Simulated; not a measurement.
# Sn2Ca6H4, PBE: a self-consistent calculation at fixed positions

Program: an electronic-structure code (development build), plane waves with its own PAW datasets. The cell is a slab in vacuum. It was generated, and needn't be a real material.

## Input

Lengths are in Å, energies in eV and positions fractional. Keys for the starting density, mixing and convergence are left out.

```yaml
crystal:
  lattice:
    - [7.119792, 0.0, 0.0]
    - [-0.055556, -5.246734, 0.0]
    - [0.0, 0.0, 19.32709]
  atoms:
    - { symbol: Sn, position: [0.675264, 0.773811, 0.023919] }
    - { symbol: Sn, position: [0.218729, 0.211586, 0.167833] }
    - { symbol: Ca, position: [0.945276, 0.742814, 0.232579] }
    - { symbol: Ca, position: [0.696948, 0.223574, 0.315526] }
    - { symbol: Ca, position: [0.455283, 0.737839, 0.205638] }
    - { symbol: Ca, position: [0.190995, 0.214744, 0.344947] }
    - { symbol: Ca, position: [0.725844, 0.23788, 0.127325] }
    - { symbol: Ca, position: [0.145444, 0.751825, 0.057936] }
    - { symbol: H, position: [0.946538, 0.959618, 0.332026] }
    - { symbol: H, position: [0.710288, 0.483564, 0.220816] }
    - { symbol: H, position: [0.722692, 0.982557, 0.216572] }
    - { symbol: H, position: [0.944862, 0.477895, 0.330193] }
kpoints:
  mp_grid: { grid: [3, 4, 1], shift: [0.0, 0.5, 0.0] }
magnetization:
  spin_polarized: false
scf:
  occupations: { method: fermi_dirac }
  lower_state_search: "off"
hamiltonian:
  pseudopotentials: { kind: paw }
  xc: pbe
basis:
  ecutwfc: 420
```

## Result

- Free energy: -23015.7403 eV per cell, -1917.9784 eV per atom (its zero depends on the PAW datasets)
- Energy extrapolated to zero smearing: -23015.6086 eV per cell
- Valence electrons: 92
- k-points at the start of the run: 6
- Spin: not polarised

Electrons near each atom are the smooth valence density's integral over a sphere (radii in Å: Sn 1.40, Ca 1.40, H 0.66). The spheres may overlap, only waves up to 11 Å⁻¹ are summed, and the values aren't ionic charges.

| Atom | Electrons |
|---|---|
| Sn 1 | 12.11 |
| Sn 2 | 12.26 |
| Ca 3 | 8.51 |
| Ca 4 | 8.41 |
| Ca 5 | 8.44 |
| Ca 6 | 8.36 |
| Ca 7 | 8.42 |
| Ca 8 | 8.31 |
| H 9 | 0.66 |
| H 10 | 0.69 |
| H 11 | 0.70 |
| H 12 | 0.65 |

Long-wave Fourier components of the smooth valence density, as its integral over the cell times exp(-iG·r), in electrons:

| h k l | d, Å | Re | Im |
|---|---|---|---|
| 0 0 1 | 19.327 | 30.3 | -64.5 |
| 0 0 2 | 9.664 | -17.2 | -21.3 |
| 1 0 0 | 7.119 | 2.23 | 4.02 |
| 1 0 1 | 6.681 | -4.86 | 1.97 |
| 1 0 -1 | 6.681 | -1.94 | 9.12 |
| 0 0 3 | 6.442 | 4.36 | -1.77 |
| 1 0 2 | 5.732 | -5.78 | 8.45 |
| 1 0 -2 | 5.732 | -1.23 | 3.52 |
| 0 1 0 | 5.247 | 7.21 | 0.73 |
| 0 1 1 | 5.064 | -6.67 | 12.6 |
| 0 1 -1 | 5.064 | 10.6 | 22.1 |
| 0 0 4 | 4.832 | 1.59 | -6.71 |
| 1 0 3 | 4.777 | -0.41 | 11.1 |
| 1 0 -3 | 4.777 | 3.88 | 12.6 |

This state isn't known to be the ground state.
